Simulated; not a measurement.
# Ge4N4O2, PBE with spin-orbit coupling: a self-consistent calculation at fixed positions

Program: an electronic-structure code (development build), plane waves with its own PAW datasets. The cell is strained, with displaced atoms. It was generated, and needn't be a real material.

## Input

Lengths are in Å, energies in eV and positions fractional. Keys for the starting density, mixing and convergence are left out.

```yaml
crystal:
  lattice:
    - [4.454155, 2.73526, -0.220742]
    - [4.610135, -2.98801, -0.037332]
    - [0.141454, 0.162899, -5.046653]
  atoms:
    - { symbol: Ge, position: [0.322786, 0.0255, 0.635882] }
    - { symbol: Ge, position: [0.679335, 0.972408, 0.146576] }
    - { symbol: Ge, position: [0.971741, 0.681601, 0.643585] }
    - { symbol: Ge, position: [0.036441, 0.321709, 0.142613] }
    - { symbol: "N", position: [0.342075, 0.053881, 0.297212] }
    - { symbol: "N", position: [0.656228, 0.944533, 0.798604] }
    - { symbol: "N", position: [0.940915, 0.657798, 0.301648] }
    - { symbol: "N", position: [0.057403, 0.330832, 0.799356] }
    - { symbol: O, position: [0.270428, 0.729983, 0.771024] }
    - { symbol: O, position: [0.734693, 0.269985, 0.268813] }
kpoints:
  mp_grid: { grid: [4, 4, 4], shift: [0.5, 0.5, 0.5] }
magnetization:
  noncollinear: true
  spin_orbit: true
scf:
  occupations: { method: fermi_dirac }
hamiltonian:
  pseudopotentials: { kind: paw_fr }
  xc: pbe
basis:
  ecutwfc: 420
```

## Result

- Free energy: -19849.8094 eV per cell, -1984.9809 eV per atom (its zero depends on the PAW datasets)
- Energy extrapolated to zero smearing: -19849.8094 eV per cell
- Valence electrons: 88
- k-points at the start of the run: 32
- Spin: spinor wavefunctions, with every site's spin moment under 0.01 μB

Electrons near each atom are the smooth valence density's integral over a sphere (radii in Å: Ge 1.40, N 1.02, O 0.95). The spheres may overlap, only waves up to 11 Å⁻¹ are summed, and the values aren't ionic charges.

| Atom | Electrons |
|---|---|
| Ge 1 | 14.54 |
| Ge 2 | 14.44 |
| Ge 3 | 14.36 |
| Ge 4 | 14.56 |
| N 5 | 5.34 |
| N 6 | 5.22 |
| N 7 | 5.16 |
| N 8 | 5.20 |
| O 9 | 5.67 |
| O 10 | 5.70 |

Long-wave Fourier components of the smooth valence density, as the integral over the cell of the density times exp(-iG·r), in electrons:

| h k l | d, Å | Re | Im |
|---|---|---|---|
| 0 0 1 | 5.032 | -0.49 | -0.43 |
| 0 1 0 | 4.957 | 15.4 | 0.12 |
| 1 0 0 | 4.705 | 14.5 | -0.45 |
| 1 1 0 | 4.521 | -29.6 | -0.04 |
| 1 0 1 | 3.594 | 17.4 | 9.05 |
| 0 1 -1 | 3.578 | 17.2 | -9.45 |
| 0 1 1 | 3.487 | -18.1 | -9.52 |
| 1 1 1 | 3.467 | 0.11 | 1.06 |
| 1 0 -1 | 3.299 | -16.4 | 8.52 |
| 1 1 -1 | 3.268 | 0.00 | -0.55 |
| 1 -1 0 | 2.854 | -20.8 | 0.31 |
| 1 2 0 | 2.731 | -29.4 | 0.16 |
| 2 1 0 | 2.604 | -28.7 | 0.69 |
| 1 -1 1 | 2.557 | 13.4 | 25.0 |

This state isn't known to be the ground state.
